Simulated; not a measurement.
# Tl4Zr2S6, PBE: a self-consistent calculation at fixed positions

Program: an electronic-structure code (development build), plane waves with its own PAW datasets. The cell matches entry 7019865 of the Crystallography Open Database, at 0.985 times its volume per atom.

## Input

Lengths are in Å, energies in eV and positions fractional. Keys for the starting density, mixing and convergence are left out.

```yaml
crystal:
  lattice:
    - [7.875151, 0.0, 0.0]
    - [0.0, 3.745718, 0.0]
    - [-1.330088, 0.0, 10.135803]
  atoms:
    - { symbol: Tl, position: [0.06374, 0.25, 0.66029] }
    - { symbol: Tl, position: [0.93626, 0.75, 0.33971] }
    - { symbol: Tl, position: [0.75009, 0.25, 0.00227] }
    - { symbol: Tl, position: [0.24991, 0.75, 0.99773] }
    - { symbol: Zr, position: [0.41111, 0.25, 0.33548] }
    - { symbol: Zr, position: [0.58889, 0.75, 0.66452] }
    - { symbol: S, position: [0.1362, 0.25, 0.1927] }
    - { symbol: S, position: [0.8638, 0.75, 0.8073] }
    - { symbol: S, position: [0.4565, 0.25, 0.7868] }
    - { symbol: S, position: [0.5435, 0.75, 0.2132] }
    - { symbol: S, position: [0.6888, 0.25, 0.51506] }
    - { symbol: S, position: [0.3112, 0.75, 0.48494] }
kpoints:
  mp_grid: { grid: [3, 5, 2], shift: [0.5, 0.5, 0.0] }
magnetization:
  spin_polarized: false
scf:
  occupations: { method: fermi_dirac }
  lower_state_search: "off"
hamiltonian:
  pseudopotentials: { kind: paw }
  xc: pbe
basis:
  ecutwfc: 420
```

## Result

- Free energy: -59568.6439 eV per cell, -4964.0537 eV per atom (its zero depends on the PAW datasets)
- Energy extrapolated to zero smearing: -59568.6427 eV per cell
- Valence electrons: 112
- k-points at the start of the run: 12
- Spin: not polarised

Electrons near each atom are the smooth valence density's integral over a sphere (radii in Å: Tl 1.40, Zr 1.40, S 1.32). The spheres may overlap, only waves up to 11 Å⁻¹ are summed, and the values aren't ionic charges.

| Atom | Electrons |
|---|---|
| Tl 1 | 11.17 |
| Tl 2 | 11.17 |
| Tl 3 | 11.18 |
| Tl 4 | 11.18 |
| Zr 5 | 10.02 |
| Zr 6 | 10.02 |
| S 7 | 5.35 |
| S 8 | 5.35 |
| S 9 | 5.37 |
| S 10 | 5.37 |
| S 11 | 5.42 |
| S 12 | 5.42 |

Long-wave Fourier components of the smooth valence density, as the integral over the cell of the density times exp(-iG·r), in electrons:

| h k l | d, Å | Re | Im |
|---|---|---|---|
| 0 0 1 | 10.136 | -4.67 | 0.00 |
| 1 0 0 | 7.808 | -3.77 | 0.00 |
| 1 0 -1 | 6.616 | 8.65 | 0.00 |
| 1 0 1 | 5.830 | -5.05 | 0.00 |
| 0 0 2 | 5.068 | -3.14 | 0.00 |
| 1 0 -2 | 4.529 | -0.63 | 0.00 |
| 1 0 2 | 4.019 | -0.89 | 0.00 |
| 2 0 0 | 3.904 | 1.15 | 0.00 |
| 2 0 -1 | 3.813 | -32.0 | 0.00 |
| 0 1 1 | 3.514 | 2.44 | 0.00 |
| 0 1 -1 | 3.514 | -2.44 | 0.00 |
| 2 0 1 | 3.494 | -8.14 | 0.00 |
| 0 0 3 | 3.379 | 28.3 | 0.00 |
| 1 1 0 | 3.377 | 1.86 | 0.00 |

This state isn't known to be the ground state.
